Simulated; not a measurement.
# F, a composed functional: a self-consistent calculation at fixed positions

Program: an electronic-structure code (development build), plane waves with its own PAW datasets. The system is an isolated atom, molecule or cluster in a periodic box.

## Input

Lengths are in Å, energies in eV and positions fractional. Keys for the starting density, mixing and convergence are left out.

```yaml
crystal:
  lattice:
    - [8.977089, 0.0, 0.0]
    - [0.0, 8.977089, 0.0]
    - [0.0, 0.0, 8.977089]
  atoms:
    - { symbol: F, position: [0.5, 0.5, 0.5], spin: 1.0 }
kpoints:
  mp_grid: { grid: [1, 1, 1], shift: [0.0, 0.0, 0.0] }
magnetization:
  spin_polarized: true
scf:
  occupations: { method: gaussian, width: 0.0242 }
hamiltonian:
  pseudopotentials: { kind: paw }
  xc: { exchange: { pbe: 0.19, rpbe: 0.81 }, correlation: pbe }
basis:
  ecutwfc: 420
```

## Result

- Free energy: -806.3493 eV per cell, -806.3493 eV per atom (its zero depends on the PAW datasets)
- Energy extrapolated to zero smearing: -806.3493 eV per cell
- Valence electrons: 7
- k-points at the start of the run: 1 (the crystal's symmetry wasn't imposed)
- Spin: collinear
- Total spin moment of the cell: about 1.0 μB

Electrons near each atom are the smooth valence density's integral over a sphere (radii in Å: F 0.96). The spheres may overlap, only waves up to 11 Å⁻¹ are summed, and the values aren't ionic charges. The spin moments are the program's own, from other spheres that don't overlap.

| Atom | Electrons | Spin moment, μB |
|---|---|---|
| F 1 | 6.24 | 1.00 |

Long-wave Fourier components of the smooth valence density, as its integral over the cell times exp(-iG·r), in electrons:

| h k l | d, Å | Re | Im |
|---|---|---|---|
| 0 0 1 | 8.977 | -6.77 | 0.00 |
| 0 1 0 | 8.977 | -6.75 | 0.00 |
| 1 0 0 | 8.977 | -6.77 | 0.00 |
| 0 1 1 | 6.348 | 6.53 | 0.00 |
| 0 1 -1 | 6.348 | 6.53 | 0.00 |
| 1 0 1 | 6.348 | 6.59 | 0.00 |
| 1 0 -1 | 6.348 | 6.51 | 0.00 |
| 1 1 0 | 6.348 | 6.53 | 0.00 |
| 1 -1 0 | 6.348 | 6.53 | 0.00 |
| 1 1 1 | 5.183 | -6.36 | 0.00 |
| 1 1 -1 | 5.183 | -6.28 | 0.00 |
| 1 -1 1 | 5.183 | -6.36 | 0.00 |
| 1 -1 -1 | 5.183 | -6.28 | 0.00 |
| 0 0 2 | 4.489 | 6.15 | 0.00 |

This state isn't known to be the ground state.
